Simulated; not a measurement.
# O8CrW2Li2, PBEsol +U: a self-consistent calculation at fixed positions

Program: an electronic-structure code (development build), plane waves with its own PAW datasets. The cell is a known structure type with other elements put in, at an estimated volume. It was generated, and needn't be a real material.

## Input

Lengths are in Å, energies in eV and positions fractional. Keys for the starting density, mixing and convergence are left out.

```yaml
crystal:
  lattice:
    - [4.90332845, 0.0, 0.0]
    - [2.41578939, 5.06873531, 0.0]
    - [-0.14931799, 2.21401925, 5.42416681]
  atoms:
    - { symbol: O, position: [0.033, 0.2413, 0.9237], spin: 0.0 }
    - { symbol: O, position: [0.967, 0.7587, 0.0763], spin: 0.0 }
    - { symbol: Cr, position: [0.5, 0.0, 0.0], spin: 3.0 }
    - { symbol: W, position: [0.7374, 0.5335, 0.6644], spin: 1.0 }
    - { symbol: W, position: [0.2626, 0.4665, 0.3356], spin: 1.0 }
    - { symbol: O, position: [0.5492, 0.2783, 0.6668], spin: 0.0 }
    - { symbol: O, position: [0.4508, 0.7217, 0.3332], spin: 0.0 }
    - { symbol: O, position: [0.9554, 0.726, 0.5409], spin: 0.0 }
    - { symbol: O, position: [0.0446, 0.274, 0.4591], spin: 0.0 }
    - { symbol: O, position: [0.4868, 0.7506, 0.8065], spin: 0.0 }
    - { symbol: O, position: [0.5132, 0.2494, 0.1935], spin: 0.0 }
    - { symbol: Li, position: [0.977, 0.074, 0.257], spin: 0.0 }
    - { symbol: Li, position: [0.023, 0.926, 0.743], spin: 0.0 }
kpoints:
  mp_grid: { grid: [4, 4, 4], shift: [0.5, 0.0, 0.5] }
magnetization:
  spin_polarized: true
scf:
  occupations: { method: fermi_dirac, width: 0.0369 }
  lower_state_search: "off"
hamiltonian:
  pseudopotentials: { kind: paw }
  xc: pbesol
  hubbard:
    projectors: all-electron-ortho-atomic
    sites:
      - { species: Cr, l: d, u_eff: 5.88 }
      - { species: W, l: d, u_eff: 2.15 }
basis:
  ecutwfc: 420
```

## Result

- Free energy: -28755.1068 eV per cell, -2211.9313 eV per atom (its zero depends on the PAW datasets)
- Energy extrapolated to zero smearing: -28755.1068 eV per cell
- Valence electrons: 96
- k-points at the start of the run: 32
- Spin: collinear
- Total spin moment of the cell: about 4.0 μB

Electrons near each atom are the smooth valence density's integral over a sphere (radii in Å: O 0.95, Cr 1.40, W 1.40, Li 1.40). The spheres may overlap, only waves up to 11 Å⁻¹ are summed, and the values aren't ionic charges. The spin moments are the program's own, from other spheres that don't overlap.

| Atom | Electrons | Spin moment, μB |
|---|---|---|
| O 1 | 5.81 | -0.02 |
| O 2 | 5.81 | -0.02 |
| Cr 3 | 13.43 | 3.09 |
| W 4 | 13.73 | 0.04 |
| W 5 | 13.73 | 0.04 |
| O 6 | 5.79 | 0.00 |
| O 7 | 5.79 | 0.00 |
| O 8 | 5.79 | 0.00 |
| O 9 | 5.79 | 0.00 |
| O 10 | 5.80 | -0.02 |
| O 11 | 5.80 | -0.02 |
| Li 12 | 3.50 | 0.00 |
| Li 13 | 3.50 | 0.00 |

Long-wave Fourier components of the smooth valence density, as its integral over the cell times exp(-iG·r), in electrons:

| h k l | d, Å | Re | Im |
|---|---|---|---|
| 0 0 1 | 5.424 | -1.95 | 0.00 |
| 0 1 0 | 4.693 | -7.14 | 0.00 |
| 0 1 1 | 4.486 | 19.8 | 0.00 |
| 1 1 0 | 4.350 | -9.73 | 0.00 |
| 1 0 0 | 4.340 | -8.36 | 0.00 |
| 1 0 -1 | 3.769 | 6.74 | 0.00 |
| 1 1 1 | 3.680 | 8.44 | 0.00 |
| 1 1 -1 | 3.165 | -23.4 | 0.00 |
| 1 0 1 | 3.104 | -21.9 | 0.00 |
| 0 1 -1 | 3.028 | 22.0 | 0.00 |
| 0 1 2 | 2.863 | 12.9 | 0.00 |
| 1 -1 -1 | 2.755 | -20.0 | 0.00 |
| 1 2 1 | 2.724 | -20.2 | 0.00 |
| 0 0 2 | 2.712 | 0.66 | 0.00 |

This state isn't known to be the ground state.
